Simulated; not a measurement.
# Zn4Cd4Br4Se4, r2SCAN: a self-consistent calculation at fixed positions

Program: an electronic-structure code (development build), plane waves with its own PAW datasets. The cell is a known structure type with other elements put in, then strained and with its atoms displaced. It was generated, and needn't be a real material.

## Input

Lengths are in Å, energies in eV and positions fractional. Keys for the starting density, mixing and convergence are left out.

```yaml
crystal:
  lattice:
    - [8.980511, -0.097484, 0.131472]
    - [4.58968, -9.429286, 0.124296]
    - [-0.067315, 0.029398, -4.735729]
  atoms:
    - { symbol: Zn, position: [0.746097, 0.996906, 0.479425] }
    - { symbol: Zn, position: [0.254367, 0.011011, 0.488029] }
    - { symbol: Zn, position: [0.858677, 0.295948, 0.497579] }
    - { symbol: Zn, position: [0.142938, 0.708978, 0.511516] }
    - { symbol: Cd, position: [0.57527, 0.286462, 0.999398] }
    - { symbol: Cd, position: [0.426909, 0.721231, 0.006996] }
    - { symbol: Cd, position: [0.847961, 0.724303, 0.975233] }
    - { symbol: Cd, position: [0.154405, 0.273941, 0.001666] }
    - { symbol: Br, position: [0.757023, 0.490376, 0.997327] }
    - { symbol: Br, position: [0.24169, 0.508062, 0.997283] }
    - { symbol: Br, position: [0.500334, 0.000904, 0.006484] }
    - { symbol: Br, position: [0.004237, 0.992369, 0.006359] }
    - { symbol: Se, position: [0.609117, 0.257718, 0.505429] }
    - { symbol: Se, position: [0.389208, 0.739829, 0.520868] }
    - { symbol: Se, position: [0.867706, 0.744202, 0.497607] }
    - { symbol: Se, position: [0.129237, 0.258647, 0.47805] }
kpoints:
  mp_grid: { grid: [3, 2, 4], shift: [0.0, 0.5, 0.0] }
magnetization:
  spin_polarized: false
scf:
  occupations: { method: fermi_dirac }
  lower_state_search: "off"
hamiltonian:
  pseudopotentials: { kind: paw }
  xc: r2scan
basis:
  ecutwfc: 500
```

## Result

- Free energy: -79462.1282 eV per cell, -4966.3830 eV per atom (its zero depends on the PAW datasets)
- Energy extrapolated to zero smearing: -79462.0099 eV per cell
- Valence electrons: 220
- k-points at the start of the run: 12
- Spin: not polarised

Electrons near each atom are the smooth valence density's integral over a sphere (radii in Å: Zn 1.40, Cd 1.40, Br 1.40, Se 1.40). The spheres may overlap, only waves up to 11 Å⁻¹ are summed, and the values aren't ionic charges.

| Atom | Electrons |
|---|---|
| Zn 1 | 11.08 |
| Zn 2 | 11.09 |
| Zn 3 | 11.16 |
| Zn 4 | 11.15 |
| Cd 5 | 18.90 |
| Cd 6 | 18.90 |
| Cd 7 | 18.91 |
| Cd 8 | 18.90 |
| Br 9 | 6.09 |
| Br 10 | 6.09 |
| Br 11 | 6.06 |
| Br 12 | 6.04 |
| Se 13 | 15.32 |
| Se 14 | 15.33 |
| Se 15 | 15.39 |
| Se 16 | 15.43 |

Long-wave Fourier components of the smooth valence density, as its integral over the cell times exp(-iG·r), in electrons:

| h k l | d, Å | Re | Im |
|---|---|---|---|
| 0 1 0 | 9.378 | -0.02 | -0.11 |
| 1 1 0 | 8.165 | -1.29 | -0.46 |
| 1 0 0 | 8.031 | -0.65 | -0.09 |
| 1 2 0 | 5.182 | -8.23 | 0.54 |
| 1 -1 0 | 5.080 | -0.85 | -0.67 |
| 0 0 1 | 4.734 | -7.65 | 0.19 |
| 0 2 0 | 4.689 | -93.2 | 1.24 |
| 2 1 0 | 4.488 | -91.9 | 0.73 |
| 0 1 -1 | 4.247 | -17.3 | 3.42 |
| 0 1 1 | 4.206 | -28.3 | -2.44 |
| 1 1 -1 | 4.152 | -14.3 | -1.55 |
| 1 0 -1 | 4.115 | -17.4 | 0.38 |
| 2 2 0 | 4.082 | -10.6 | 1.53 |
| 1 0 1 | 4.042 | -20.6 | -0.97 |

This state isn't known to be the ground state.
